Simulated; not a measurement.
# Cu4O2Cl4, PBE: a self-consistent calculation at fixed positions

Program: an electronic-structure code (development build), plane waves with its own PAW datasets. The cell matches entry 2002180 of the Crystallography Open Database, at 0.997 times its volume per atom.

## Input

Lengths are in Å, energies in eV and positions fractional. Keys for the starting density, mixing and convergence are left out.

```yaml
crystal:
  lattice:
    - [0.0, 4.796994, 3.727499]
    - [0.0, -4.796994, 3.727499]
    - [4.844949, 0.0, -3.727499]
  atoms:
    - { symbol: Cu, position: [0.0, 0.0, 0.0] }
    - { symbol: Cu, position: [0.5, 0.0, 0.5] }
    - { symbol: Cu, position: [0.5, 0.0, 0.0] }
    - { symbol: Cu, position: [0.5, 0.5, 0.5] }
    - { symbol: O, position: [0.375, 0.125, 0.25] }
    - { symbol: O, position: [0.625, 0.875, 0.75] }
    - { symbol: Cl, position: [0.074, 0.824, 0.648] }
    - { symbol: Cl, position: [0.676, 0.426, 0.852] }
    - { symbol: Cl, position: [0.926, 0.176, 0.352] }
    - { symbol: Cl, position: [0.324, 0.574, 0.148] }
kpoints:
  mp_grid: { grid: [4, 4, 4], shift: [0.5, 0.5, 0.5] }
magnetization:
  spin_polarized: false
scf:
  occupations: { method: fermi_dirac }
  lower_state_search: "off"
hamiltonian:
  pseudopotentials: { kind: paw }
  xc: pbe
basis:
  ecutwfc: 420
```

## Result

- Free energy: -31953.6921 eV per cell, -3195.3692 eV per atom (its zero depends on the PAW datasets)
- Energy extrapolated to zero smearing: -31953.5631 eV per cell
- Valence electrons: 116
- k-points at the start of the run: 15
- Spin: not polarised

Electrons near each atom are the smooth valence density's integral over a sphere (radii in Å: Cu 1.40, O 0.95, Cl 1.28). The spheres may overlap, only waves up to 11 Å⁻¹ are summed, and the values aren't ionic charges.

| Atom | Electrons |
|---|---|
| Cu 1 | 18.80 |
| Cu 2 | 18.80 |
| Cu 3 | 18.80 |
| Cu 4 | 18.80 |
| O 5 | 5.65 |
| O 6 | 5.65 |
| Cl 7 | 6.23 |
| Cl 8 | 6.23 |
| Cl 9 | 6.23 |
| Cl 10 | 6.23 |

Long-wave Fourier components of the smooth valence density, as the integral over the cell of the density times exp(-iG·r), in electrons:

| h k l | d, Å | Re | Im |
|---|---|---|---|
| 0 1 0 | 5.031 | 36.6 | 0.00 |
| 0 1 -1 | 5.031 | 36.6 | 0.00 |
| 1 0 0 | 5.031 | -36.6 | 0.00 |
| 1 0 -1 | 5.031 | 36.6 | 0.00 |
| 1 -1 1 | 3.409 | 3.69 | 0.00 |
| 1 -1 -1 | 3.409 | -3.69 | 0.00 |
| 1 1 0 | 2.954 | 2.21 | 0.00 |
| 1 1 -2 | 2.954 | -2.21 | 0.00 |
| 0 2 -1 | 2.943 | 22.3 | 0.00 |
| 2 0 -1 | 2.943 | -22.3 | 0.00 |
| 0 1 1 | 2.832 | 14.8 | 0.00 |
| 0 1 -2 | 2.832 | 14.8 | 0.00 |
| 1 0 1 | 2.832 | 14.8 | 0.00 |
| 1 0 -2 | 2.832 | -14.8 | 0.00 |

This state isn't known to be the ground state.
